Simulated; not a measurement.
# Cr4Si2O8, PBE +U: a self-consistent calculation at fixed positions

Program: an electronic-structure code (development build), plane waves with its own PAW datasets. The cell matches entry 9006641 of the Crystallography Open Database, at 0.979 times its volume per atom.

## Input

Lengths are in Å, energies in eV and positions fractional. Keys for the starting density, mixing and convergence are left out.

```yaml
crystal:
  lattice:
    - [0.0, 5.54396522, 4.75929054]
    - [2.8305986, 0.0, 4.75929054]
    - [2.8305986, 5.54396522, 0.0]
  atoms:
    - { symbol: Cr, position: [0.48148, 0.48148, 0.76852], spin: 3.0 }
    - { symbol: Cr, position: [0.76852, 0.76852, 0.48148], spin: 3.0 }
    - { symbol: Cr, position: [0.51852, 0.51852, 0.23148], spin: 3.0 }
    - { symbol: Cr, position: [0.23148, 0.23148, 0.51852], spin: 3.0 }
    - { symbol: Si, position: [0.125, 0.125, 0.125], spin: 0.0 }
    - { symbol: Si, position: [0.875, 0.875, 0.875], spin: 0.0 }
    - { symbol: O, position: [0.3222, 0.1386, 0.7746], spin: 0.0 }
    - { symbol: O, position: [0.1386, 0.3222, 0.2646], spin: 0.0 }
    - { symbol: O, position: [0.2646, 0.7746, 0.1386], spin: 0.0 }
    - { symbol: O, position: [0.7746, 0.2646, 0.3222], spin: 0.0 }
    - { symbol: O, position: [0.6778, 0.8614, 0.2254], spin: 0.0 }
    - { symbol: O, position: [0.8614, 0.6778, 0.7354], spin: 0.0 }
    - { symbol: O, position: [0.7354, 0.2254, 0.8614], spin: 0.0 }
    - { symbol: O, position: [0.2254, 0.7354, 0.6778], spin: 0.0 }
kpoints:
  mp_grid: { grid: [4, 4, 4], shift: [0.0, 0.0, 0.0] }
magnetization:
  spin_polarized: true
scf:
  occupations: { method: tetrahedron }
hamiltonian:
  pseudopotentials: { kind: paw }
  xc: pbe
  hubbard:
    projectors: all-electron-ortho-atomic
    sites: [{ species: Cr, l: d, u_eff: 2.53 }]
basis:
  ecutwfc: 420
```

## Result

- Free energy: -19325.3634 eV per cell, -1380.3831 eV per atom (its zero depends on the PAW datasets)
- Valence electrons: 112
- k-points at the start of the run: 36 (the crystal's symmetry wasn't imposed)
- Spin: collinear
- Total spin moment of the cell: about 0.0 μB

Electrons near each atom are the smooth valence density's integral over a sphere (radii in Å: Cr 1.40, Si 1.40, O 0.95). The spheres may overlap, only waves up to 11 Å⁻¹ are summed, and the values aren't ionic charges. The spin moments are the program's own, from other spheres that don't overlap.

| Atom | Electrons | Spin moment, μB |
|---|---|---|
| Cr 1 | 13.48 | -2.94 |
| Cr 2 | 13.48 | 2.94 |
| Cr 3 | 13.48 | 2.94 |
| Cr 4 | 13.48 | -2.94 |
| Si 5 | 7.40 | 0.00 |
| Si 6 | 7.40 | 0.00 |
| O 7 | 5.89 | -0.01 |
| O 8 | 5.89 | -0.01 |
| O 9 | 5.89 | 0.01 |
| O 10 | 5.89 | 0.01 |
| O 11 | 5.89 | 0.01 |
| O 12 | 5.89 | 0.01 |
| O 13 | 5.89 | -0.01 |
| O 14 | 5.89 | -0.01 |

Long-wave Fourier components of the smooth valence density, as its integral over the cell times exp(-iG·r), in electrons:

| h k l | d, Å | Re | Im |
|---|---|---|---|
| 0 0 1 | 4.455 | -14.2 | 0.00 |
| 1 0 0 | 4.455 | -14.2 | 0.00 |
| 0 1 0 | 4.455 | -14.2 | 0.00 |
| 1 1 1 | 4.455 | 14.2 | 0.00 |
| 0 1 -1 | 3.611 | -0.94 | 0.00 |
| 2 1 1 | 3.611 | 0.94 | 0.00 |
| 1 0 2 | 2.943 | 0.31 | 0.00 |
| 1 -1 1 | 2.943 | -0.30 | 0.00 |
| 2 0 1 | 2.943 | 0.31 | 0.00 |
| 2 1 2 | 2.943 | 0.31 | 0.00 |
| 2 0 2 | 2.772 | -25.3 | 0.00 |
| 1 1 -1 | 2.685 | 27.6 | 0.00 |
| 1 2 0 | 2.685 | -27.6 | 0.00 |
| 2 1 0 | 2.685 | -27.6 | 0.00 |

This state isn't known to be the ground state.
